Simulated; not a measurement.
# O2Pa2, revPBE0: a self-consistent calculation at fixed positions

Program: an electronic-structure code (development build), plane waves with its own PAW datasets. The cell is strained, with displaced atoms. It was generated, and needn't be a real material.

## Input

Lengths are in Å, energies in eV and positions fractional. Keys for the starting density, mixing and convergence are left out.

```yaml
crystal:
  lattice:
    - [-2.477328, 0.032381, 2.416779]
    - [2.431041, -0.007503, 2.370492]
    - [-0.039885, 5.058384, 0.024878]
  atoms:
    - { symbol: O, position: [0.970679, 0.033756, 0.492233] }
    - { symbol: O, position: [0.598139, 0.4395, 0.063412] }
    - { symbol: Pa, position: [0.996115, 0.981934, 0.032086] }
    - { symbol: Pa, position: [0.519241, 0.46078, 0.487816] }
kpoints:
  mp_grid: { grid: [4, 4, 2], shift: [0, 0, 0] }
magnetization:
  spin_polarized: false
scf:
  occupations: { method: fermi_dirac }
hamiltonian:
  pseudopotentials: { kind: paw }
  xc: revpbe0
basis:
  ecutwfc: 420
```

## Result

The hybrid ran on the mesh above. Its free energy and density were then corrected to a 5×5×4 mesh, by adding the change that a revPBE run showed between the two meshes.

- Free energy: -28449.2406 eV per cell, -7112.3101 eV per atom (its zero depends on the PAW datasets)
- Valence electrons: 38
- k-points at the start of the run: 20
- Spin: not polarised

Electrons near each atom are the smooth valence density's integral over a sphere (radii in Å: O 0.95, Pa 1.40). The spheres may overlap, only waves up to 11 Å⁻¹ are summed, and the values aren't ionic charges.

| Atom | Electrons |
|---|---|
| O 1 | 5.83 |
| O 2 | 5.91 |
| Pa 3 | 10.00 |
| Pa 4 | 10.01 |

Long-wave Fourier components of the smooth valence density, as the integral over the cell of the density times exp(-iG·r), in electrons:

| h k l | d, Å | Re | Im |
|---|---|---|---|
| 0 0 1 | 5.058 | -0.57 | -4.83 |
| 1 0 0 | 3.459 | 0.82 | 4.42 |
| 0 1 0 | 3.394 | 0.38 | -3.47 |
| 1 0 1 | 2.880 | 2.12 | 1.72 |
| 1 0 -1 | 2.831 | -0.21 | 0.46 |
| 0 1 -1 | 2.824 | 0.90 | 0.12 |
| 0 1 1 | 2.813 | -0.41 | 1.71 |
| 0 0 2 | 2.529 | 12.6 | -3.13 |
| 1 -1 0 | 2.454 | 11.2 | -3.02 |
| 1 1 0 | 2.393 | 12.7 | -0.24 |
| 1 -1 1 | 2.221 | -2.56 | -4.95 |
| 1 -1 -1 | 2.194 | -0.20 | -1.90 |
| 1 1 1 | 2.172 | -0.62 | -2.70 |
| 1 1 -1 | 2.155 | -0.16 | 1.43 |

This state isn't known to be the ground state.
